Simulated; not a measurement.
# In2Tl2Se4, r2SCAN: a self-consistent calculation at fixed positions

Program: an electronic-structure code (development build), plane waves with its own PAW datasets. The cell is strained, with displaced atoms. It was generated, and needn't be a real material.

## Input

Lengths are in Å, energies in eV and positions fractional. Keys for the starting density, mixing and convergence are left out.

```yaml
crystal:
  lattice:
    - [-4.175189, 4.018401, 3.221518]
    - [4.376559, -4.058523, 3.506321]
    - [3.98583, 3.869163, -3.268836]
  atoms:
    - { symbol: In, position: [0.772463, 0.257344, 0.49091] }
    - { symbol: In, position: [0.245382, 0.749239, 0.516073] }
    - { symbol: Tl, position: [0.255649, 0.24676, 0.008825] }
    - { symbol: Tl, position: [0.773786, 0.774176, 0.003412] }
    - { symbol: Se, position: [0.652604, 0.150778, 0.816011] }
    - { symbol: Se, position: [0.168799, 0.315196, 0.518187] }
    - { symbol: Se, position: [0.346555, 0.827117, 0.161165] }
    - { symbol: Se, position: [0.829198, 0.672221, 0.495161] }
kpoints:
  mp_grid: { grid: [4, 4, 3], shift: [0.0, 0.0, 0.0] }
magnetization:
  spin_polarized: false
scf:
  occupations: { method: fermi_dirac }
  lower_state_search: "off"
hamiltonian:
  pseudopotentials: { kind: paw }
  xc: r2scan
basis:
  ecutwfc: 500
```

## Result

- Free energy: -56058.0027 eV per cell, -7007.2503 eV per atom (its zero depends on the PAW datasets)
- Energy extrapolated to zero smearing: -56058.0026 eV per cell
- Valence electrons: 116
- k-points at the start of the run: 26
- Spin: not polarised

Electrons near each atom are the smooth valence density's integral over a sphere (radii in Å: In 1.40, Tl 1.40, Se 1.40). The spheres may overlap, only waves up to 11 Å⁻¹ are summed, and the values aren't ionic charges.

| Atom | Electrons |
|---|---|
| In 1 | 11.57 |
| In 2 | 11.54 |
| Tl 3 | 11.15 |
| Tl 4 | 11.14 |
| Se 5 | 15.14 |
| Se 6 | 15.10 |
| Se 7 | 15.04 |
| Se 8 | 15.07 |

Long-wave Fourier components of the smooth valence density, as the integral over the cell of the density times exp(-iG·r), in electrons:

| h k l | d, Å | Re | Im |
|---|---|---|---|
| 1 -1 0 | 5.866 | -12.3 | 1.56 |
| 0 0 1 | 5.602 | -15.4 | 1.78 |
| 0 1 0 | 5.388 | 3.83 | 0.45 |
| 0 1 -1 | 5.138 | 0.37 | 0.83 |
| 1 0 -1 | 5.091 | -4.29 | -1.58 |
| 1 0 0 | 5.088 | 0.41 | -0.17 |
| 1 -1 -1 | 4.172 | 10.2 | 1.67 |
| 1 -1 1 | 3.941 | 9.07 | -1.04 |
| 1 -2 0 | 3.364 | -33.0 | 3.28 |
| 1 1 -1 | 3.360 | 15.4 | 4.75 |
| 0 1 1 | 3.249 | 34.3 | 3.15 |
| 1 -2 1 | 3.240 | 36.1 | -3.36 |
| 2 -1 -1 | 3.204 | -27.8 | 0.61 |
| 2 -1 0 | 3.148 | 34.4 | -1.35 |

This state isn't known to be the ground state.
